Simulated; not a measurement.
# Cr6Pt2, LDA with spin-orbit coupling: a self-consistent calculation at fixed positions

Program: an electronic-structure code (development build), plane waves with its own PAW datasets. The cell matches entry 1524445 of the Crystallography Open Database, at 1.041 times its volume per atom.

## Input

Lengths are in Å, energies in eV and positions fractional. Keys for the starting density, mixing and convergence are left out.

```yaml
crystal:
  lattice:
    - [4.769831, 0.0, 0.0]
    - [0.0, 4.769831, 0.0]
    - [0.0, 0.0, 4.769831]
  atoms:
    - { symbol: Cr, position: [0.25, 0.0, 0.5] }
    - { symbol: Cr, position: [0.5, 0.75, 0.0] }
    - { symbol: Cr, position: [0.75, 0.0, 0.5] }
    - { symbol: Cr, position: [0.5, 0.25, 0.0] }
    - { symbol: Cr, position: [0.0, 0.5, 0.75] }
    - { symbol: Cr, position: [0.0, 0.5, 0.25] }
    - { symbol: Pt, position: [0.0, 0.0, 0.0] }
    - { symbol: Pt, position: [0.5, 0.5, 0.5] }
kpoints:
  mp_grid: { grid: [4, 4, 4], shift: [0.0, 0.0, 0.0] }
magnetization:
  noncollinear: true
  spin_orbit: true
scf:
  occupations: { method: fermi_dirac, width: 0.0178 }
hamiltonian:
  pseudopotentials: { kind: paw_fr }
  xc: lda
basis:
  ecutwfc: 420
```

## Result

- Free energy: -44494.4791 eV per cell, -5561.8099 eV per atom (its zero depends on the PAW datasets)
- Energy extrapolated to zero smearing: -44494.4683 eV per cell
- Valence electrons: 120
- k-points at the start of the run: 10
- Spin: spinor wavefunctions, with every site's spin moment under 0.01 μB

Electrons near each atom are the smooth valence density's integral over a sphere (radii in Å: Cr 1.40, Pt 1.40). The spheres may overlap, only waves up to 11 Å⁻¹ are summed, and the values aren't ionic charges.

| Atom | Electrons |
|---|---|
| Cr 1 | 13.62 |
| Cr 2 | 13.62 |
| Cr 3 | 13.62 |
| Cr 4 | 13.62 |
| Cr 5 | 13.62 |
| Cr 6 | 13.62 |
| Pt 7 | 17.24 |
| Pt 8 | 17.24 |

Long-wave Fourier components of the smooth valence density, as its integral over the cell times exp(-iG·r), in electrons:

| h k l | d, Å | Re | Im |
|---|---|---|---|
| 0 1 1 | 3.373 | 3.66 | 0.00 |
| 0 1 -1 | 3.373 | 3.66 | 0.00 |
| 1 0 1 | 3.373 | 3.66 | 0.00 |
| 1 0 -1 | 3.373 | 3.66 | 0.00 |
| 1 1 0 | 3.373 | 3.66 | 0.00 |
| 1 -1 0 | 3.373 | 3.66 | 0.00 |
| 0 0 2 | 2.385 | 32.4 | 0.00 |
| 0 2 0 | 2.385 | 32.4 | 0.00 |
| 2 0 0 | 2.385 | 32.4 | 0.00 |
| 0 1 2 | 2.133 | 28.0 | 0.00 |
| 0 1 -2 | 2.133 | 28.0 | 0.00 |
| 0 2 1 | 2.133 | -28.0 | 0.00 |
| 0 2 -1 | 2.133 | -28.0 | 0.00 |
| 1 0 2 | 2.133 | -28.0 | 0.00 |

This state isn't known to be the ground state.
